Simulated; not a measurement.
# LaI2, r2SCAN: a self-consistent calculation at fixed positions

Program: an electronic-structure code (development build), plane waves with its own PAW datasets. The cell is a known structure type with other elements put in, at an estimated volume. It was generated, and needn't be a real material.

## Input

Lengths are in Å, energies in eV and positions fractional. Keys for the starting density, mixing and convergence are left out.

```yaml
crystal:
  lattice:
    - [2.271361, 3.934108, 0.0]
    - [-2.271361, 3.934108, 0.0]
    - [0.0, 0.0, 7.057442]
  atoms:
    - { symbol: La, position: [0.0, 0.0, 0.0] }
    - { symbol: I, position: [0.33333, 0.33334, 0.25] }
    - { symbol: I, position: [0.66667, 0.66666, 0.75] }
kpoints:
  mp_grid: { grid: [5, 5, 3], shift: [0.0, 0.0, 0.0] }
magnetization:
  spin_polarized: false
scf:
  occupations: { method: cold, width: 0.295 }
  lower_state_search: "off"
hamiltonian:
  pseudopotentials: { kind: paw }
  xc: r2scan
basis:
  ecutwfc: 500
```

## Result

- Free energy: -21325.2606 eV per cell, -7108.4202 eV per atom (its zero depends on the PAW datasets)
- Energy extrapolated to zero smearing: -21325.2453 eV per cell
- Valence electrons: 45
- k-points at the start of the run: 12
- Spin: not polarised

Electrons near each atom are the smooth valence density's integral over a sphere (radii in Å: La 1.40, I 1.40). The spheres may overlap, only waves up to 11 Å⁻¹ are summed, and the values aren't ionic charges.

| Atom | Electrons |
|---|---|
| La 1 | 8.21 |
| I 2 | 15.18 |
| I 3 | 15.18 |

Long-wave Fourier components of the smooth valence density, as the integral over the cell of the density times exp(-iG·r), in electrons:

| h k l | d, Å | Re | Im |
|---|---|---|---|
| 0 0 1 | 7.057 | 8.77 | 0.00 |
| 0 1 0 | 3.934 | -6.55 | 0.00 |
| 1 0 0 | 3.934 | -6.55 | 0.00 |
| 1 1 0 | 3.934 | -6.55 | 0.00 |
| 0 0 2 | 3.529 | -17.9 | 0.00 |
| 1 0 1 | 3.436 | -14.7 | 0.00 |
| 1 0 -1 | 3.436 | 24.4 | 0.00 |
| 0 1 1 | 3.436 | -14.7 | 0.00 |
| 0 1 -1 | 3.436 | 24.4 | 0.00 |
| 1 1 1 | 3.436 | 24.4 | 0.00 |
| 1 1 -1 | 3.436 | -14.7 | 0.00 |
| 0 1 2 | 2.627 | 12.0 | 0.00 |
| 0 1 -2 | 2.627 | 12.1 | 0.00 |
| 1 0 2 | 2.627 | 12.0 | 0.00 |

This state isn't known to be the ground state.
